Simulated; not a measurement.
# AgSb, a composed functional: a self-consistent calculation at fixed positions

Program: an electronic-structure code (development build), plane waves with its own PAW datasets. The cell is a known structure type with other elements put in, then strained and with its atoms displaced. It was generated, and needn't be a real material.

## Input

Lengths are in Å, energies in eV and positions fractional. Keys for the starting density, mixing and convergence are left out.

```yaml
crystal:
  lattice:
    - [0.007496, 3.109378, 3.135859]
    - [3.164375, -0.013281, 3.156636]
    - [3.152997, 3.118777, -0.001903]
  atoms:
    - { symbol: Ag, position: [0.005492, 0.012024, 0.972603] }
    - { symbol: Sb, position: [0.233729, 0.242254, 0.282837] }
kpoints:
  mp_grid: { grid: [3, 3, 3], shift: [0, 0, 0] }
magnetization:
  spin_polarized: false
scf:
  occupations: { method: fermi_dirac, width: 0.1098 }
hamiltonian:
  pseudopotentials: { kind: paw }
  xc:
    exchange: hjs_pbesol
    correlation: pbesol
    exx: { coeff: 0.309, omega: 0.291 }
basis:
  ecutwfc: 420
```

## Result

The hybrid ran on the mesh above. Its free energy and density were then corrected to a 5×5×5 mesh, by adding the change that a PBEsol run showed between the two meshes.

- Free energy: -13986.7326 eV per cell, -6993.3663 eV per atom (its zero depends on the PAW datasets)
- Valence electrons: 34
- k-points at the start of the run: 14
- Spin: not polarised

Electrons near each atom are the smooth valence density's integral over a sphere (radii in Å: Ag 1.40, Sb 1.40). The spheres may overlap, only waves up to 11 Å⁻¹ are summed, and the values aren't ionic charges.

| Atom | Electrons |
|---|---|
| Ag 1 | 18.16 |
| Sb 2 | 13.03 |

Long-wave Fourier components of the smooth valence density, as its integral over the cell times exp(-iG·r), in electrons:

| h k l | d, Å | Re | Im |
|---|---|---|---|
| 0 1 0 | 3.644 | 14.7 | -11.2 |
| 0 0 1 | 3.627 | 11.9 | -7.43 |
| 1 1 1 | 3.624 | 14.7 | 11.0 |
| 1 0 0 | 3.612 | 15.2 | -10.5 |
| 0 1 1 | 3.155 | 3.93 | 2.71 |
| 1 1 0 | 3.147 | 3.90 | -2.82 |
| 1 0 1 | 3.121 | 3.79 | 2.73 |
| 1 2 1 | 2.235 | 16.3 | -0.17 |
| 0 1 -1 | 2.224 | 15.7 | -0.69 |
| 1 0 -1 | 2.221 | 15.6 | 0.03 |
| 1 -1 0 | 2.220 | 16.2 | 0.75 |
| 1 1 2 | 2.217 | 15.6 | 0.52 |
| 2 1 1 | 2.208 | 16.1 | 0.57 |
| 0 2 1 | 1.905 | 8.38 | 5.67 |

This state isn't known to be the ground state.
